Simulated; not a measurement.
# K6Dy2, PBE +U: a self-consistent calculation at fixed positions

Program: an electronic-structure code (development build), plane waves with its own PAW datasets. The cell is a known structure type with other elements put in, at an estimated volume. It was generated, and needn't be a real material.

## Input

Lengths are in Å, energies in eV and positions fractional. Keys for the starting density, mixing and convergence are left out.

```yaml
crystal:
  lattice:
    - [5.05067338, 5.05067338, 0.0]
    - [5.05067338, -5.05067338, 0.0]
    - [0.0, 0.0, 5.05067338]
  atoms:
    - { symbol: K, position: [0.25, 0.75, 0.5] }
    - { symbol: K, position: [0.75, 0.25, 0.5] }
    - { symbol: K, position: [0.25, 0.25, 0.5] }
    - { symbol: K, position: [0.75, 0.75, 0.5] }
    - { symbol: K, position: [0.0, 0.5, 0.0] }
    - { symbol: K, position: [0.5, 0.0, 0.0] }
    - { symbol: Dy, position: [0.0, 0.0, 0.0], spin: 3.5 }
    - { symbol: Dy, position: [0.5, 0.5, 0.0], spin: 3.5 }
  symmetry: { detect: false, time_reversal: true }
kpoints:
  mp_grid: { grid: [3, 3, 4], shift: [0.5, 0.5, 0.5] }
magnetization:
  spin_polarized: true
scf:
  occupations: { method: fermi_dirac }
hamiltonian:
  pseudopotentials: { kind: paw }
  xc: pbe
  hubbard:
    projectors: all-electron-ortho-atomic
    sites: [{ species: Dy, l: f, u_eff: 2.98 }]
basis:
  ecutwfc: 420
```

## Result

- Free energy: -30429.0514 eV per cell, -3803.6314 eV per atom (its zero depends on the PAW datasets)
- Energy extrapolated to zero smearing: -30428.9034 eV per cell
- Valence electrons: 94
- k-points at the start of the run: 18
- Spin: collinear
- Total spin moment of the cell: about 9.8 μB

Electrons near each atom are the smooth valence density's integral over a sphere (radii in Å: K 1.40, Dy 1.40). The spheres may overlap, only waves up to 11 Å⁻¹ are summed, and the values aren't ionic charges. The spin moments are the program's own, from other spheres that don't overlap.

| Atom | Electrons | Spin moment, μB |
|---|---|---|
| K 1 | 7.95 | 0.04 |
| K 2 | 7.95 | 0.04 |
| K 3 | 7.95 | 0.04 |
| K 4 | 7.95 | 0.04 |
| K 5 | 7.94 | 0.03 |
| K 6 | 7.95 | 0.03 |
| Dy 7 | 17.92 | 4.47 |
| Dy 8 | 17.92 | 4.47 |

Long-wave Fourier components of the smooth valence density, as its integral over the cell times exp(-iG·r), in electrons:

| h k l | d, Å | Re | Im |
|---|---|---|---|
| 0 0 1 | 5.051 | 19.1 | 0.00 |
| 1 -1 0 | 5.051 | 19.1 | 0.00 |
| 1 1 0 | 5.051 | 19.1 | 0.00 |
| 0 2 0 | 3.571 | 16.6 | 0.00 |
| 1 -1 1 | 3.571 | 16.6 | 0.00 |
| 1 -1 -1 | 3.571 | 16.6 | 0.00 |
| 1 1 1 | 3.571 | 16.6 | 0.00 |
| 1 1 -1 | 3.571 | 16.6 | 0.00 |
| 2 0 0 | 3.571 | 16.6 | 0.00 |
| 0 2 1 | 2.916 | 53.9 | 0.00 |
| 0 2 -1 | 2.916 | 53.9 | 0.00 |
| 2 0 1 | 2.916 | 53.9 | 0.00 |
| 2 0 -1 | 2.916 | 53.9 | 0.00 |
| 0 0 2 | 2.525 | 47.8 | 0.00 |

This state isn't known to be the ground state. An open f shell has many self-consistent states, and a run often ends in a higher one.
